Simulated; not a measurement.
# Ca2In4P4, a composed functional: a self-consistent calculation at fixed positions

Program: an electronic-structure code (development build), plane waves with its own PAW datasets. The cell matches entry 2017323 of the Crystallography Open Database, at 1.020 times its volume per atom.

## Input

Lengths are in Å, energies in eV and positions fractional. Keys for the starting density, mixing and convergence are left out.

```yaml
crystal:
  lattice:
    - [4.04833817, 0.0, 0.0]
    - [-2.02416909, 3.5059595, 0.0]
    - [0.0, 0.0, 17.52199675]
  atoms:
    - { symbol: Ca, position: [0.0, 0.0, 0.5] }
    - { symbol: Ca, position: [0.0, 0.0, 0.0] }
    - { symbol: In, position: [0.6667, 0.3333, 0.32934] }
    - { symbol: In, position: [0.3334, 0.6667, 0.82934] }
    - { symbol: In, position: [0.6667, 0.3333, 0.17066] }
    - { symbol: In, position: [0.3333, 0.6666, 0.67066] }
    - { symbol: P, position: [0.3333, 0.6667, 0.39679] }
    - { symbol: P, position: [0.6666, 0.3333, 0.89679] }
    - { symbol: P, position: [0.3333, 0.6667, 0.10321] }
    - { symbol: P, position: [0.6667, 0.3334, 0.60321] }
kpoints:
  mp_grid: { grid: [5, 5, 1], shift: [0.0, 0.0, 0.0] }
magnetization:
  spin_polarized: false
scf:
  occupations: { method: fermi_dirac }
  lower_state_search: "off"
hamiltonian:
  pseudopotentials: { kind: paw }
  xc:
    exchange: { pbe: { weight: 1.0, kappa: 0.677, mu: 0.1653 } }
    correlation: pbe
basis:
  ecutwfc: 420
```

## Result

- Free energy: -28791.3485 eV per cell, -2879.1349 eV per atom (its zero depends on the PAW datasets)
- Energy extrapolated to zero smearing: -28791.3445 eV per cell
- Valence electrons: 92
- k-points at the start of the run: 9
- Spin: not polarised

Electrons near each atom are the smooth valence density's integral over a sphere (radii in Å: Ca 1.40, In 1.40, P 1.39). The spheres may overlap, only waves up to 11 Å⁻¹ are summed, and the values aren't ionic charges.

| Atom | Electrons |
|---|---|
| Ca 1 | 8.45 |
| Ca 2 | 8.45 |
| In 3 | 11.50 |
| In 4 | 11.50 |
| In 5 | 11.50 |
| In 6 | 11.50 |
| P 7 | 4.53 |
| P 8 | 4.53 |
| P 9 | 4.53 |
| P 10 | 4.53 |

Long-wave Fourier components of the smooth valence density, as its integral over the cell times exp(-iG·r), in electrons:

| h k l | d, Å | Re | Im |
|---|---|---|---|
| 0 0 2 | 8.761 | -3.05 | 0.00 |
| 0 0 4 | 4.380 | -12.2 | 0.00 |
| 1 -1 0 | 3.506 | -9.49 | 0.00 |
| 1 0 0 | 3.506 | -9.49 | 0.00 |
| 0 1 0 | 3.506 | -9.49 | 0.00 |
| 1 -1 1 | 3.438 | -20.7 | 0.01 |
| 1 -1 -1 | 3.438 | 20.7 | -0.01 |
| 0 1 1 | 3.438 | -20.7 | 0.00 |
| 0 1 -1 | 3.438 | 20.7 | 0.01 |
| 1 0 1 | 3.438 | 20.7 | 0.00 |
| 1 0 -1 | 3.438 | -20.7 | 0.01 |
| 1 -1 2 | 3.255 | 19.6 | 0.00 |
| 1 -1 -2 | 3.255 | 19.6 | 0.00 |
| 0 1 2 | 3.255 | 19.6 | 0.01 |

This state isn't known to be the ground state.
